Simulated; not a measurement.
# I8Zr4, a composed functional: a self-consistent calculation at fixed positions

Program: an electronic-structure code (development build), plane waves with its own PAW datasets. The cell is strained, with displaced atoms. It was generated, and needn't be a real material.

## Input

Lengths are in Å, energies in eV and positions fractional. Keys for the starting density, mixing and convergence are left out.

```yaml
crystal:
  lattice:
    - [7.020684, 0.003894, -0.034956]
    - [0.002136, 3.810126, -0.021081]
    - [-1.592462, -0.084601, 15.117658]
  atoms:
    - { symbol: I, position: [0.063674, 0.245789, 0.88956] }
    - { symbol: I, position: [0.941101, 0.760052, 0.107316] }
    - { symbol: I, position: [0.455527, 0.257378, 0.146896] }
    - { symbol: I, position: [0.543554, 0.739167, 0.855375] }
    - { symbol: Zr, position: [0.693639, 0.235938, 0.000351] }
    - { symbol: Zr, position: [0.309821, 0.753763, 0.002328] }
    - { symbol: Zr, position: [0.195181, 0.253014, 0.502557] }
    - { symbol: Zr, position: [0.81093, 0.758307, 0.496003] }
    - { symbol: I, position: [0.602098, 0.271679, 0.608964] }
    - { symbol: I, position: [0.391836, 0.74855, 0.388653] }
    - { symbol: I, position: [0.88577, 0.244335, 0.349923] }
    - { symbol: I, position: [0.11396, 0.735988, 0.650246] }
kpoints:
  mp_grid: { grid: [3, 5, 2], shift: [0.5, 0.0, 0.0] }
magnetization:
  spin_polarized: false
scf:
  occupations: { method: fermi_dirac }
  lower_state_search: "off"
hamiltonian:
  pseudopotentials: { kind: paw }
  xc: { exchange: { rpbe: 0.32, rpw86: 0.68 }, correlation: lyp }
basis:
  ecutwfc: 420
```

## Result

- Free energy: -77234.2232 eV per cell, -6436.1853 eV per atom (its zero depends on the PAW datasets)
- Energy extrapolated to zero smearing: -77234.1832 eV per cell
- Valence electrons: 184
- k-points at the start of the run: 16
- Spin: not polarised

Electrons near each atom are the smooth valence density's integral over a sphere (radii in Å: I 1.40, Zr 1.40). The spheres may overlap, only waves up to 11 Å⁻¹ are summed, and the values aren't ionic charges.

| Atom | Electrons |
|---|---|
| I 1 | 15.17 |
| I 2 | 15.19 |
| I 3 | 15.17 |
| I 4 | 15.16 |
| Zr 5 | 9.99 |
| Zr 6 | 9.98 |
| Zr 7 | 9.94 |
| Zr 8 | 9.93 |
| I 9 | 15.16 |
| I 10 | 15.17 |
| I 11 | 15.15 |
| I 12 | 15.15 |

Long-wave Fourier components of the smooth valence density, as the integral over the cell of the density times exp(-iG·r), in electrons:

| h k l | d, Å | Re | Im |
|---|---|---|---|
| 0 0 1 | 15.109 | 0.90 | -0.37 |
| 0 0 2 | 7.554 | 36.2 | 0.17 |
| 1 0 0 | 6.978 | -2.17 | -1.01 |
| 1 0 -1 | 6.618 | -10.7 | 0.03 |
| 1 0 1 | 6.086 | -0.38 | 0.37 |
| 1 0 -2 | 5.432 | -0.02 | 0.11 |
| 0 0 3 | 5.036 | 1.45 | -0.27 |
| 1 0 2 | 4.867 | 2.88 | 0.63 |
| 1 0 -3 | 4.315 | 10.7 | 1.65 |
| 1 0 3 | 3.886 | 6.33 | -1.09 |
| 0 1 0 | 3.810 | -1.58 | 0.05 |
| 0 0 4 | 3.777 | -54.8 | -1.12 |
| 0 1 -1 | 3.704 | 9.71 | 2.97 |
| 0 1 1 | 3.685 | -5.13 | -2.24 |

This state isn't known to be the ground state.
